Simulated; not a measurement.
# DyAu2, PBE: a self-consistent calculation at fixed positions

Program: an electronic-structure code (development build), plane waves with its own PAW datasets. The cell matches entry 1510389 of the Crystallography Open Database, at 1.008 times its volume per atom.

## Input

Lengths are in Å, energies in eV and positions fractional. Keys for the starting density, mixing and convergence are left out.

```yaml
crystal:
  lattice:
    - [0.0, 3.691851, 0.0]
    - [3.691851, 0.0, 0.0]
    - [1.845926, 1.845926, -4.482962]
  atoms:
    - { symbol: Dy, position: [0.0, 0.0, 0.0] }
    - { symbol: Au, position: [0.33, 0.33, 0.34] }
    - { symbol: Au, position: [0.67, 0.67, 0.66] }
kpoints:
  mp_grid: { grid: [5, 5, 4], shift: [0.0, 0.0, 0.5] }
magnetization:
  spin_polarized: false
scf:
  occupations: { method: fermi_dirac }
  lower_state_search: "off"
hamiltonian:
  pseudopotentials: { kind: paw }
  xc: pbe
basis:
  ecutwfc: 420
```

## Result

- Free energy: -36902.7077 eV per cell, -12300.9026 eV per atom (its zero depends on the PAW datasets)
- Energy extrapolated to zero smearing: -36902.2985 eV per cell
- Valence electrons: 58
- k-points at the start of the run: 30
- Spin: not polarised

Electrons near each atom are the smooth valence density's integral over a sphere (radii in Å: Dy 1.40, Au 1.40). The spheres may overlap, only waves up to 11 Å⁻¹ are summed, and the values aren't ionic charges.

| Atom | Electrons |
|---|---|
| Dy 1 | 17.97 |
| Au 2 | 17.90 |
| Au 3 | 17.90 |

Long-wave Fourier components of the smooth valence density, as its integral over the cell times exp(-iG·r), in electrons:

| h k l | d, Å | Re | Im |
|---|---|---|---|
| 0 0 1 | 4.483 | -0.42 | 0.00 |
| 0 1 0 | 3.414 | 1.24 | 0.00 |
| 1 0 0 | 3.414 | 1.24 | 0.00 |
| 0 1 1 | 3.414 | 1.24 | 0.00 |
| 1 0 1 | 3.414 | 1.24 | 0.00 |
| 1 -1 0 | 2.611 | 31.8 | 0.00 |
| 1 1 1 | 2.611 | 31.8 | 0.00 |
| 0 1 2 | 2.323 | 27.8 | 0.00 |
| 0 1 -1 | 2.323 | 27.8 | 0.00 |
| 1 0 2 | 2.323 | 27.8 | 0.00 |
| 1 0 -1 | 2.323 | 27.8 | 0.00 |
| 1 1 0 | 2.256 | 0.91 | 0.00 |
| 1 1 2 | 2.256 | 0.91 | 0.00 |
| 1 -1 1 | 2.256 | 0.91 | 0.00 |

This state isn't known to be the ground state.
